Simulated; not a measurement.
# OsO3Ca, PBEsol +U with spin-orbit coupling: a self-consistent calculation at fixed positions

Program: an electronic-structure code (development build), plane waves with its own PAW datasets. The cell is a known structure type with other elements put in, at an estimated volume, with no exact symmetry. It was generated, and needn't be a real material.

## Input

Lengths are in Å, energies in eV and positions fractional. Keys for the starting density, mixing and convergence are left out.

```yaml
crystal:
  lattice:
    - [3.98182819, 0.0, 0.0]
    - [0.0, 3.98182819, 0.0]
    - [0.0, 0.0, 3.98182819]
  atoms:
    - { symbol: Os, position: [0.025160648, 0.002745248, 0.973272432] }
    - { symbol: O, position: [0.478391199, 0.00755062, 0.011410463] }
    - { symbol: O, position: [0.973359141, 0.499825342, 0.00769391] }
    - { symbol: O, position: [0.012073277, 0.992871675, 0.515519968] }
    - { symbol: Ca, position: [0.494682651, 0.511289122, 0.502364011] }
kpoints:
  mp_grid: { grid: [5, 5, 5], shift: [0.0, 0.0, 0.0] }
magnetization:
  noncollinear: true
  spin_orbit: true
scf:
  occupations: { method: fermi_dirac }
hamiltonian:
  pseudopotentials: { kind: paw_fr }
  xc: pbesol
  hubbard:
    projectors: all-electron-ortho-atomic
    sites: [{ species: Os, l: d, u_eff: 2.73 }]
basis:
  ecutwfc: 420
```

## Result

- Free energy: -14753.5016 eV per cell, -2950.7003 eV per atom (its zero depends on the PAW datasets)
- Energy extrapolated to zero smearing: -14753.4645 eV per cell
- Valence electrons: 44
- k-points at the start of the run: 63
- Spin: spinor wavefunctions, with every site's spin moment under 0.01 μB

Electrons near each atom are the smooth valence density's integral over a sphere (radii in Å: Os 1.40, O 0.95, Ca 1.40). The spheres may overlap, only waves up to 11 Å⁻¹ are summed, and the values aren't ionic charges.

| Atom | Electrons |
|---|---|
| Os 1 | 15.71 |
| O 2 | 5.77 |
| O 3 | 5.70 |
| O 4 | 5.77 |
| Ca 5 | 8.29 |

Eigenvalues of the Hubbard occupation matrices (spin and orbital together):

- Os 1 5d: 0.38 0.38 0.38 0.38 0.50 0.50 0.90 0.90 0.94 0.94

Long-wave Fourier components of the smooth valence density, as the integral over the cell of the density times exp(-iG·r), in electrons:

| h k l | d, Å | Re | Im |
|---|---|---|---|
| 0 0 1 | 3.982 | 9.41 | 1.84 |
| 0 1 0 | 3.982 | 9.51 | 0.28 |
| 1 0 0 | 3.982 | 9.39 | -2.21 |
| 0 1 1 | 2.816 | 9.21 | 0.73 |
| 0 1 -1 | 2.816 | 9.24 | -2.58 |
| 1 0 1 | 2.816 | 9.42 | 1.17 |
| 1 0 -1 | 2.816 | 8.86 | -2.50 |
| 1 1 0 | 2.816 | 9.29 | -2.92 |
| 1 -1 0 | 2.816 | 9.34 | -2.66 |
| 1 1 1 | 2.299 | -8.40 | 0.15 |
| 1 1 -1 | 2.299 | -8.75 | -3.72 |
| 1 -1 1 | 2.299 | -8.33 | -0.25 |
| 1 -1 -1 | 2.299 | -8.58 | -4.12 |
| 0 0 2 | 1.991 | 17.1 | 0.28 |

A later search on this cell and these settings reached a state 7.6 meV per atom lower, so the state above isn't the ground state.
